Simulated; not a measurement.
# CaMn2Sb2, r2SCANh: a self-consistent calculation at fixed positions

Program: an electronic-structure code (development build), plane waves with its own PAW datasets. The cell is a known structure type with other elements put in, at an estimated volume. It was generated, and needn't be a real material.

## Input

Lengths are in Å, energies in eV and positions fractional. Keys for the starting density, mixing and convergence are left out.

```yaml
crystal:
  lattice:
    - [4.586155, 0.0, 0.0]
    - [-2.293078, 3.971729, 0.0]
    - [0.0, 0.0, 7.459884]
  atoms:
    - { symbol: Ca, position: [0.0, 0.0, 0.0] }
    - { symbol: Mn, position: [0.3333, 0.6667, 0.6315], spin: 4.5 }
    - { symbol: Mn, position: [0.6667, 0.3333, 0.3685], spin: -4.5 }
    - { symbol: Sb, position: [0.3333, 0.6667, 0.246] }
    - { symbol: Sb, position: [0.6667, 0.3333, 0.754] }
kpoints:
  mp_grid: { grid: [5, 5, 3], shift: [0, 0, 0] }
magnetization:
  spin_polarized: true
scf:
  occupations: { method: fermi_dirac }
hamiltonian:
  pseudopotentials: { kind: paw }
  xc: r2scanh
basis:
  ecutwfc: 500
```

## Result

- Free energy: -22630.1801 eV per cell, -4526.0360 eV per atom (its zero depends on the PAW datasets)
- Energy extrapolated to zero smearing: -22630.1798 eV per cell
- Valence electrons: 70
- k-points at the start of the run: 24
- Spin: collinear
- Total spin moment of the cell: about 0.0 μB

Electrons near each atom are the smooth valence density's integral over a sphere (radii in Å: Ca 1.40, Mn 1.40, Sb 1.40). The spheres may overlap, only waves up to 11 Å⁻¹ are summed, and the values aren't ionic charges. The spin moments are the program's own, from other spheres that don't overlap.

| Atom | Electrons | Spin moment, μB |
|---|---|---|
| Ca 1 | 8.37 | 0.00 |
| Mn 2 | 13.85 | 4.47 |
| Mn 3 | 13.85 | -4.47 |
| Sb 4 | 13.31 | 0.01 |
| Sb 5 | 13.31 | -0.01 |

Long-wave Fourier components of the smooth valence density, as its integral over the cell times exp(-iG·r), in electrons:

| h k l | d, Å | Re | Im |
|---|---|---|---|
| 0 0 1 | 7.460 | -9.40 | 0.00 |
| 0 1 0 | 3.972 | -16.0 | 0.00 |
| 1 0 0 | 3.972 | -16.0 | 0.00 |
| 1 -1 0 | 3.972 | -16.0 | 0.00 |
| 0 0 2 | 3.730 | -16.3 | 0.00 |
| 0 1 1 | 3.506 | 16.8 | 0.00 |
| 0 1 -1 | 3.506 | 10.3 | 0.00 |
| 1 0 1 | 3.506 | 10.3 | 0.00 |
| 1 0 -1 | 3.506 | 16.8 | 0.00 |
| 1 -1 1 | 3.506 | 16.8 | 0.00 |
| 1 -1 -1 | 3.506 | 10.3 | 0.00 |
| 0 1 2 | 2.719 | 31.4 | 0.00 |
| 0 1 -2 | 2.719 | -3.37 | 0.00 |
| 1 0 2 | 2.719 | -3.37 | 0.00 |

This state isn't known to be the ground state.
